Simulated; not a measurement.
# B4Ag2, r2SCAN: a self-consistent calculation at fixed positions

Program: an electronic-structure code (development build), plane waves with its own PAW datasets. The cell is strained, with displaced atoms. It was generated, and needn't be a real material.

## Input

Lengths are in Å, energies in eV and positions fractional. Keys for the starting density, mixing and convergence are left out.

```yaml
crystal:
  lattice:
    - [2.957582, -0.108016, -3.12796]
    - [-1.473916, 2.582433, 0.091129]
    - [2.987676, 0.136649, 3.155825]
  atoms:
    - { symbol: B, position: [0.424005, 0.675294, 0.916636] }
    - { symbol: B, position: [0.92722, 0.668039, 0.422678] }
    - { symbol: B, position: [0.083395, 0.343394, 0.577157] }
    - { symbol: B, position: [0.590925, 0.334738, 0.078986] }
    - { symbol: Ag, position: [0.009162, 0.012113, 0.004422] }
    - { symbol: Ag, position: [0.485955, 0.985016, 0.499156] }
kpoints:
  mp_grid: { grid: [5, 7, 5], shift: [0.5, 0.0, 0.5] }
magnetization:
  spin_polarized: false
scf:
  occupations: { method: fermi_dirac }
  lower_state_search: "off"
hamiltonian:
  pseudopotentials: { kind: paw }
  xc: r2scan
basis:
  ecutwfc: 500
```

## Result

- Free energy: -15827.1754 eV per cell, -2637.8626 eV per atom (its zero depends on the PAW datasets)
- Energy extrapolated to zero smearing: -15827.1435 eV per cell
- Valence electrons: 50
- k-points at the start of the run: 88
- Spin: not polarised

Electrons near each atom are the smooth valence density's integral over a sphere (radii in Å: B 1.15, Ag 1.40). The spheres may overlap, only waves up to 11 Å⁻¹ are summed, and the values aren't ionic charges.

| Atom | Electrons |
|---|---|
| B 1 | 3.59 |
| B 2 | 3.63 |
| B 3 | 3.66 |
| B 4 | 3.57 |
| Ag 5 | 18.81 |
| Ag 6 | 18.83 |

Long-wave Fourier components of the smooth valence density, as its integral over the cell times exp(-iG·r), in electrons:

| h k l | d, Å | Re | Im |
|---|---|---|---|
| 0 0 1 | 4.084 | -0.06 | -0.45 |
| 1 0 0 | 3.903 | 0.10 | -2.10 |
| 1 0 -1 | 3.135 | 19.6 | 0.99 |
| 1 -1 0 | 2.750 | -0.23 | 0.30 |
| 0 1 -1 | 2.622 | 0.23 | -1.56 |
| 1 0 1 | 2.587 | 19.8 | 0.18 |
| 0 1 0 | 2.584 | 20.0 | 0.28 |
| 1 -1 1 | 2.567 | 20.2 | -0.11 |
| 1 -1 -1 | 2.073 | 18.9 | 0.29 |
| 0 0 2 | 2.042 | 18.6 | -0.37 |
| 2 -1 0 | 2.016 | 18.0 | 0.32 |
| 1 0 -2 | 1.970 | 0.05 | -0.61 |
| 0 1 -2 | 1.957 | 17.1 | 0.47 |
| 2 0 0 | 1.952 | 17.2 | 0.41 |

This state isn't known to be the ground state.
